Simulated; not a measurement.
# PtK2Br6, r2SCAN: a self-consistent calculation at fixed positions

Program: an electronic-structure code (development build), plane waves with its own PAW datasets. The cell is a slab in vacuum. It was generated, and needn't be a real material.

## Input

Lengths are in Å, energies in eV and positions fractional. Keys for the starting density, mixing and convergence are left out.

```yaml
crystal:
  lattice:
    - [7.482916, 0.0, 0.0]
    - [3.376056, -6.547263, 0.0]
    - [0.0, 0.0, 20.38778543]
  atoms:
    - { symbol: Pt, position: [0.151224, 0.200247, 0.50198183] }
    - { symbol: K, position: [0.488778, 0.544838, 0.57614987] }
    - { symbol: K, position: [0.852458, 0.842888, 0.4169163] }
    - { symbol: Br, position: [0.01422, 0.536833, 0.5740882] }
    - { symbol: Br, position: [0.349297, 0.295739, 0.43317994] }
    - { symbol: Br, position: [0.323245, 0.86352, 0.42387137] }
    - { symbol: Br, position: [0.029417, 0.02024, 0.5830837] }
    - { symbol: Br, position: [0.511536, 0.011546, 0.56767273] }
    - { symbol: Br, position: [0.816827, 0.363334, 0.42952463] }
kpoints:
  mp_grid: { grid: [3, 3, 1], shift: [0.0, 0.5, 0.0] }
magnetization:
  spin_polarized: false
scf:
  occupations: { method: fermi_dirac, width: 0.0905 }
  lower_state_search: "off"
hamiltonian:
  pseudopotentials: { kind: paw }
  xc: r2scan
efield:
  axis: 3
  dipole_correction: true
basis:
  ecutwfc: 500
```

## Result

- Free energy: -32387.4375 eV per cell, -3598.6042 eV per atom (its zero depends on the PAW datasets)
- Energy extrapolated to zero smearing: -32387.4311 eV per cell
- Valence electrons: 78
- k-points at the start of the run: 5
- Spin: not polarised

Electrons near each atom are the smooth valence density's integral over a sphere (radii in Å: Pt 1.40, K 1.40, Br 1.40). The spheres may overlap, only waves up to 11 Å⁻¹ are summed, and the values aren't ionic charges.

| Atom | Electrons |
|---|---|
| Pt 1 | 16.73 |
| K 2 | 7.77 |
| K 3 | 7.77 |
| Br 4 | 5.99 |
| Br 5 | 6.17 |
| Br 6 | 5.99 |
| Br 7 | 6.07 |
| Br 8 | 5.97 |
| Br 9 | 6.00 |

Long-wave Fourier components of the smooth valence density, as its integral over the cell times exp(-iG·r), in electrons:

| h k l | d, Å | Re | Im |
|---|---|---|---|
| 0 0 1 | 20.388 | -70.2 | 0.35 |
| 0 0 2 | 10.194 | 49.9 | -0.58 |
| 0 0 3 | 6.796 | -24.0 | 0.68 |
| 1 0 0 | 6.651 | 8.44 | -13.5 |
| 0 1 0 | 6.547 | 6.18 | -12.3 |
| 1 1 0 | 6.339 | -9.19 | -12.4 |
| 1 0 1 | 6.323 | -6.16 | 12.4 |
| 1 0 -1 | 6.323 | -9.90 | 14.2 |
| 0 1 1 | 6.234 | -5.56 | 10.7 |
| 0 1 -1 | 6.234 | -5.84 | 14.6 |
| 1 1 1 | 6.053 | 10.5 | 14.0 |
| 1 1 -1 | 6.053 | 8.10 | 10.6 |
| 1 0 2 | 5.570 | 3.90 | -11.1 |
| 1 0 -2 | 5.570 | 10.2 | -14.6 |

This state isn't known to be the ground state.
